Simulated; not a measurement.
# Se8Rh4, r2SCAN: a self-consistent calculation at fixed positions

Program: an electronic-structure code (development build), plane waves with its own PAW datasets. The cell is a known structure type with other elements put in, at an estimated volume. It was generated, and needn't be a real material.

## Input

Lengths are in Å, energies in eV and positions fractional. Keys for the starting density, mixing and convergence are left out.

```yaml
crystal:
  lattice:
    - [5.837517, 0.0, 0.0]
    - [0.0, 5.837517, 0.0]
    - [0.0, 0.0, 5.837517]
  atoms:
    - { symbol: Se, position: [0.38, 0.38, 0.38] }
    - { symbol: Se, position: [0.12, 0.62, 0.88] }
    - { symbol: Se, position: [0.88, 0.12, 0.62] }
    - { symbol: Se, position: [0.62, 0.88, 0.12] }
    - { symbol: Se, position: [0.62, 0.62, 0.62] }
    - { symbol: Se, position: [0.88, 0.38, 0.12] }
    - { symbol: Se, position: [0.12, 0.88, 0.38] }
    - { symbol: Se, position: [0.38, 0.12, 0.88] }
    - { symbol: Rh, position: [0.0, 0.0, 0.0] }
    - { symbol: Rh, position: [0.5, 0.0, 0.5] }
    - { symbol: Rh, position: [0.5, 0.5, 0.0] }
    - { symbol: Rh, position: [0.0, 0.5, 0.5] }
kpoints:
  mp_grid: { grid: [3, 3, 3], shift: [0.5, 0.5, 0.5] }
magnetization:
  spin_polarized: false
scf:
  occupations: { method: fermi_dirac }
  lower_state_search: "off"
hamiltonian:
  pseudopotentials: { kind: paw }
  xc: r2scan
basis:
  ecutwfc: 500
```

## Result

- Free energy: -69490.5207 eV per cell, -5790.8767 eV per atom (its zero depends on the PAW datasets)
- Energy extrapolated to zero smearing: -69490.3791 eV per cell
- Valence electrons: 196
- k-points at the start of the run: 4
- Spin: not polarised

Electrons near each atom are the smooth valence density's integral over a sphere (radii in Å: Se 1.40, Rh 1.40). The spheres may overlap, only waves up to 11 Å⁻¹ are summed, and the values aren't ionic charges.

| Atom | Electrons |
|---|---|
| Se 1 | 15.34 |
| Se 2 | 15.34 |
| Se 3 | 15.34 |
| Se 4 | 15.34 |
| Se 5 | 15.34 |
| Se 6 | 15.34 |
| Se 7 | 15.34 |
| Se 8 | 15.34 |
| Rh 9 | 16.67 |
| Rh 10 | 16.67 |
| Rh 11 | 16.67 |
| Rh 12 | 16.67 |

Long-wave Fourier components of the smooth valence density, as its integral over the cell times exp(-iG·r), in electrons:

| h k l | d, Å | Re | Im |
|---|---|---|---|
| 1 1 1 | 3.370 | 11.0 | 0.00 |
| 1 1 -1 | 3.370 | 11.0 | 0.00 |
| 1 -1 1 | 3.370 | 11.0 | 0.00 |
| 1 -1 -1 | 3.370 | 11.0 | 0.00 |
| 0 0 2 | 2.919 | 47.2 | 0.00 |
| 0 2 0 | 2.919 | 47.2 | 0.00 |
| 2 0 0 | 2.919 | 47.2 | 0.00 |
| 0 2 1 | 2.611 | 53.8 | 0.00 |
| 0 2 -1 | 2.611 | -53.8 | 0.00 |
| 1 0 2 | 2.611 | 53.8 | 0.00 |
| 1 0 -2 | 2.611 | -53.8 | 0.00 |
| 2 1 0 | 2.611 | 53.8 | 0.00 |
| 2 -1 0 | 2.611 | -53.8 | 0.00 |
| 1 1 2 | 2.383 | -36.5 | 0.00 |

This state isn't known to be the ground state.
